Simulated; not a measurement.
# F4Ni2, HSE06: a self-consistent calculation at fixed positions

Program: an electronic-structure code (development build), plane waves with its own PAW datasets. The cell is strained, with displaced atoms. It was generated, and needn't be a real material.

## Input

Lengths are in Å, energies in eV and positions fractional. Keys for the starting density, mixing and convergence are left out.

```yaml
crystal:
  lattice:
    - [4.437297, -0.00479, 0.033958]
    - [-0.00479, 4.493978, 0.015502]
    - [0.02252, 0.010281, 2.973114]
  atoms:
    - { symbol: F, position: [0.346821, 0.229739, 0.944108], spin: 0.0 }
    - { symbol: F, position: [0.198867, 0.807841, 0.519775], spin: 0.0 }
    - { symbol: F, position: [0.713819, 0.685281, 0.977048], spin: 0.0 }
    - { symbol: F, position: [0.79136, 0.140882, 0.485335], spin: 0.0 }
    - { symbol: Ni, position: [0.991418, 0.99021, 0.009008], spin: 2.0 }
    - { symbol: Ni, position: [0.500655, 0.524407, 0.52088], spin: -2.0 }
kpoints:
  mp_grid: { grid: [4, 4, 6], shift: [0, 0, 0] }
magnetization:
  spin_polarized: true
scf:
  occupations: { method: fermi_dirac, width: 0.0844 }
hamiltonian:
  pseudopotentials: { kind: paw }
  xc: hse06
basis:
  ecutwfc: 420
```

## Result

- Free energy: -14909.6327 eV per cell, -2484.9388 eV per atom (its zero depends on the PAW datasets)
- Energy extrapolated to zero smearing: -14909.6327 eV per cell
- Valence electrons: 64
- k-points at the start of the run: 52
- Spin: collinear
- Total spin moment of the cell: about 0.0 μB

Electrons near each atom are the smooth valence density's integral over a sphere (radii in Å: F 0.96, Ni 1.38). The spheres may overlap, only waves up to 11 Å⁻¹ are summed, and the values aren't ionic charges. The spin moments are the program's own, from other spheres that don't overlap.

| Atom | Electrons | Spin moment, μB |
|---|---|---|
| F 1 | 6.80 | -0.02 |
| F 2 | 6.86 | 0.02 |
| F 3 | 6.88 | -0.03 |
| F 4 | 6.86 | 0.05 |
| Ni 5 | 18.62 | 1.68 |
| Ni 6 | 17.96 | -1.69 |

Long-wave Fourier components of the smooth valence density, as its integral over the cell times exp(-iG·r), in electrons:

| h k l | d, Å | Re | Im |
|---|---|---|---|
| 0 1 0 | 4.494 | 4.78 | 3.79 |
| 1 0 0 | 4.437 | -1.42 | 1.96 |
| 1 -1 0 | 3.161 | 29.3 | -1.83 |
| 1 1 0 | 3.154 | 28.4 | 0.80 |
| 0 0 1 | 2.973 | -0.20 | 3.86 |
| 0 1 1 | 2.487 | 17.9 | -4.41 |
| 1 0 1 | 2.487 | 19.5 | -1.88 |
| 0 1 -1 | 2.471 | 18.0 | 0.44 |
| 1 0 -1 | 2.453 | 15.9 | 4.76 |
| 0 2 0 | 2.247 | 10.6 | -7.92 |
| 2 0 0 | 2.219 | 9.74 | 2.90 |
| 1 1 1 | 2.180 | -15.1 | -0.10 |
| 1 -1 1 | 2.172 | 15.0 | -3.68 |
| 1 -1 -1 | 2.159 | 11.8 | -8.39 |

This state isn't known to be the ground state.
